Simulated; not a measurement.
# Cl8SbAg3, a composed functional: a self-consistent calculation at fixed positions

Program: an electronic-structure code (development build), plane waves with its own PAW datasets. The cell is a slab in vacuum. It was generated, and needn't be a real material.

## Input

Lengths are in Å, energies in eV and positions fractional. Keys for the starting density, mixing and convergence are left out.

```yaml
crystal:
  lattice:
    - [10.006579, 0.0, 0.0]
    - [0.369595, 7.266817, 0.0]
    - [0.0, 0.0, 15.216813]
  atoms:
    - { symbol: Cl, position: [0.682513, 0.980379, 0.274449] }
    - { symbol: Cl, position: [0.961588, 0.106226, 0.126331] }
    - { symbol: Cl, position: [0.359431, 0.507223, 0.08776] }
    - { symbol: Cl, position: [0.8098, 0.510433, 0.026144] }
    - { symbol: Cl, position: [0.037503, 0.474814, 0.201354] }
    - { symbol: Cl, position: [0.613516, 0.608154, 0.19762] }
    - { symbol: Sb, position: [0.589357, 0.501928, 0.059556] }
    - { symbol: Ag, position: [0.321877, 0.035796, 0.198494] }
    - { symbol: Ag, position: [0.28789, 0.172624, 0.033666] }
    - { symbol: Ag, position: [0.889958, 0.848205, 0.080152] }
    - { symbol: Cl, position: [0.613094, 0.226651, 0.089605] }
    - { symbol: Cl, position: [0.554214, 0.812056, 0.01198] }
kpoints:
  mp_grid: { grid: [2, 3, 1], shift: [0.5, 0.0, 0.0] }
magnetization:
  spin_polarized: false
scf:
  occupations: { method: fermi_dirac }
  lower_state_search: "off"
hamiltonian:
  pseudopotentials: { kind: paw }
  xc: { exchange: { rpw86: 0.49, pbe: 0.51 }, correlation: pbe }
basis:
  ecutwfc: 420
```

## Result

- Free energy: -38043.4596 eV per cell, -3170.2883 eV per atom (its zero depends on the PAW datasets)
- Energy extrapolated to zero smearing: -38043.2940 eV per cell
- Valence electrons: 128
- k-points at the start of the run: 3
- Spin: not polarised

Electrons near each atom are the smooth valence density's integral over a sphere (radii in Å: Cl 1.28, Sb 1.40, Ag 1.40). The spheres may overlap, only waves up to 11 Å⁻¹ are summed, and the values aren't ionic charges.

| Atom | Electrons |
|---|---|
| Cl 1 | 5.99 |
| Cl 2 | 6.22 |
| Cl 3 | 6.22 |
| Cl 4 | 6.26 |
| Cl 5 | 6.00 |
| Cl 6 | 6.26 |
| Sb 7 | 13.71 |
| Ag 8 | 17.71 |
| Ag 9 | 17.77 |
| Ag 10 | 18.00 |
| Cl 11 | 6.42 |
| Cl 12 | 6.20 |

Long-wave Fourier components of the smooth valence density, as its integral over the cell times exp(-iG·r), in electrons:

| h k l | d, Å | Re | Im |
|---|---|---|---|
| 0 0 1 | 15.217 | 86.8 | -69.5 |
| 1 0 0 | 9.994 | -17.6 | 3.24 |
| 1 0 1 | 8.353 | -11.7 | 10.3 |
| 1 0 -1 | 8.353 | -11.0 | -4.22 |
| 0 0 2 | 7.608 | 22.4 | -68.0 |
| 0 1 0 | 7.267 | 13.0 | -4.71 |
| 0 1 1 | 6.558 | -0.97 | -17.4 |
| 0 1 -1 | 6.558 | 2.87 | 9.00 |
| 1 0 2 | 6.054 | -4.41 | 10.0 |
| 1 0 -2 | 6.054 | -5.07 | 4.60 |
| 1 1 0 | 6.025 | -19.6 | -10.3 |
| 1 -1 0 | 5.740 | 34.6 | -24.3 |
| 1 1 1 | 5.602 | -13.6 | 5.20 |
| 1 1 -1 | 5.602 | -2.63 | -16.6 |

This state isn't known to be the ground state.
